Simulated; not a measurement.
# SeHSnK, r2SCAN: a self-consistent calculation at fixed positions

Program: an electronic-structure code (development build), plane waves with its own PAW datasets. The cell is a known structure type with other elements put in, at an estimated volume. It was generated, and needn't be a real material.

## Input

Lengths are in Å, energies in eV and positions fractional. Keys for the starting density, mixing and convergence are left out.

```yaml
crystal:
  lattice:
    - [4.764283, 0.0, 0.0]
    - [-2.382142, 4.125991, 0.0]
    - [0.0, 0.0, 5.629998]
  atoms:
    - { symbol: Se, position: [0.6667, 0.3333, 0.5877] }
    - { symbol: H, position: [0.6667, 0.3333, 0.9092] }
    - { symbol: Sn, position: [0.3333, 0.6667, 0.4594] }
    - { symbol: K, position: [0.0, 0.0, 0.0] }
kpoints:
  mp_grid: { grid: [4, 4, 3], shift: [0.0, 0.0, 0.5] }
magnetization:
  spin_polarized: false
scf:
  occupations: { method: fermi_dirac }
  lower_state_search: "off"
hamiltonian:
  pseudopotentials: { kind: paw }
  xc: r2scan
basis:
  ecutwfc: 500
```

## Result

- Free energy: -13075.0739 eV per cell, -3268.7685 eV per atom (its zero depends on the PAW datasets)
- Energy extrapolated to zero smearing: -13075.0430 eV per cell
- Valence electrons: 40
- k-points at the start of the run: 17
- Spin: not polarised

Electrons near each atom are the smooth valence density's integral over a sphere (radii in Å: Se 1.40, H 0.66, Sn 1.40, K 1.40). The spheres may overlap, only waves up to 11 Å⁻¹ are summed, and the values aren't ionic charges.

| Atom | Electrons |
|---|---|
| Se 1 | 14.96 |
| H 2 | 0.59 |
| Sn 3 | 12.11 |
| K 4 | 7.82 |

Long-wave Fourier components of the smooth valence density, as its integral over the cell times exp(-iG·r), in electrons:

| h k l | d, Å | Re | Im |
|---|---|---|---|
| 0 0 1 | 5.630 | -15.2 | 4.89 |
| 1 0 0 | 4.126 | -5.66 | 3.00 |
| 0 1 0 | 4.126 | -5.66 | -3.00 |
| 1 -1 0 | 4.126 | -5.68 | -2.99 |
| 0 1 1 | 3.328 | 21.9 | -1.46 |
| 0 1 -1 | 3.328 | 6.86 | 2.67 |
| 1 0 1 | 3.328 | 6.86 | -2.67 |
| 1 0 -1 | 3.328 | 21.9 | 1.46 |
| 1 -1 1 | 3.328 | 21.9 | -1.46 |
| 1 -1 -1 | 3.328 | 6.87 | 2.67 |
| 0 0 2 | 2.815 | 16.3 | -5.13 |
| 1 1 0 | 2.382 | 20.1 | 0.00 |
| 2 -1 0 | 2.382 | 20.1 | 0.00 |
| 1 -2 0 | 2.382 | 20.1 | 0.00 |

This state isn't known to be the ground state.
